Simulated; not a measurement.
# O8As4Rb4, a composed functional: a self-consistent calculation at fixed positions

Program: an electronic-structure code (development build), plane waves with its own PAW datasets. The cell is a slab in vacuum. It was generated, and needn't be a real material.

## Input

Lengths are in Å, energies in eV and positions fractional. Keys for the starting density, mixing and convergence are left out.

```yaml
crystal:
  lattice:
    - [7.437429, 0.0, 0.0]
    - [-0.009844, 9.599274, 0.0]
    - [0.0, 0.0, 20.53637825]
  atoms:
    - { symbol: O, position: [0.268871, 0.275988, 0.54427197] }
    - { symbol: O, position: [0.731375, 0.047014, 0.45389879] }
    - { symbol: O, position: [0.276909, 0.712114, 0.5655081] }
    - { symbol: O, position: [0.738072, 0.610217, 0.43464874] }
    - { symbol: As, position: [0.155518, 0.155395, 0.58610034] }
    - { symbol: As, position: [0.847407, 0.171819, 0.41389966] }
    - { symbol: As, position: [0.148437, 0.839966, 0.52466726] }
    - { symbol: As, position: [0.854188, 0.494004, 0.47578592] }
    - { symbol: Rb, position: [0.362468, 0.515272, 0.46674608] }
    - { symbol: Rb, position: [0.64194, 0.818534, 0.52992014] }
    - { symbol: Rb, position: [0.360714, 0.155215, 0.41970266] }
    - { symbol: Rb, position: [0.641189, 0.176286, 0.57672554] }
    - { symbol: O, position: [0.267441, 0.995403, 0.55708458] }
    - { symbol: O, position: [0.738547, 0.495349, 0.55537434] }
    - { symbol: O, position: [0.734636, 0.329564, 0.44410944] }
    - { symbol: O, position: [0.26497, 0.832925, 0.44322358] }
kpoints:
  mp_grid: { grid: [3, 2, 1], shift: [0.0, 0.5, 0.0] }
magnetization:
  spin_polarized: false
scf:
  occupations: { method: fermi_dirac, width: 0.0677 }
  lower_state_search: "off"
hamiltonian:
  pseudopotentials: { kind: paw }
  xc: { exchange: pbe, correlation: pbe }
efield:
  axis: 3
  dipole_correction: true
basis:
  ecutwfc: 420
```

## Result

- Free energy: -37031.2586 eV per cell, -2314.4537 eV per atom (its zero depends on the PAW datasets)
- Energy extrapolated to zero smearing: -37031.1652 eV per cell
- Valence electrons: 144
- k-points at the start of the run: 3
- Spin: not polarised

Electrons near each atom are the smooth valence density's integral over a sphere (radii in Å: O 0.95, As 1.40, Rb 1.40). The spheres may overlap, only waves up to 11 Å⁻¹ are summed, and the values aren't ionic charges.

| Atom | Electrons |
|---|---|
| O 1 | 5.70 |
| O 2 | 5.68 |
| O 3 | 5.61 |
| O 4 | 5.74 |
| As 5 | 14.85 |
| As 6 | 14.79 |
| As 7 | 14.89 |
| As 8 | 15.27 |
| Rb 9 | 7.45 |
| Rb 10 | 7.46 |
| Rb 11 | 7.44 |
| Rb 12 | 7.44 |
| O 13 | 5.70 |
| O 14 | 5.54 |
| O 15 | 5.67 |
| O 16 | 5.51 |

Long-wave Fourier components of the smooth valence density, as its integral over the cell times exp(-iG·r), in electrons:

| h k l | d, Å | Re | Im |
|---|---|---|---|
| 0 0 1 | 20.536 | -132 | -0.37 |
| 0 0 2 | 10.268 | 101 | 0.56 |
| 0 1 0 | 9.599 | 9.93 | -15.9 |
| 0 1 1 | 8.696 | -10.3 | 16.5 |
| 0 1 -1 | 8.696 | -4.41 | 6.83 |
| 1 0 0 | 7.437 | 7.85 | 0.01 |
| 0 1 2 | 7.012 | 5.98 | -9.64 |
| 0 1 -2 | 7.012 | -4.78 | 8.55 |
| 1 0 1 | 6.993 | 8.10 | -0.18 |
| 1 0 -1 | 6.993 | -22.2 | -0.06 |
| 0 0 3 | 6.846 | -59.4 | -0.48 |
| 1 0 2 | 6.023 | -21.7 | 0.54 |
| 1 0 -2 | 6.023 | 31.9 | 0.23 |
| 1 -1 0 | 5.882 | -12.0 | -20.2 |

This state isn't known to be the ground state.
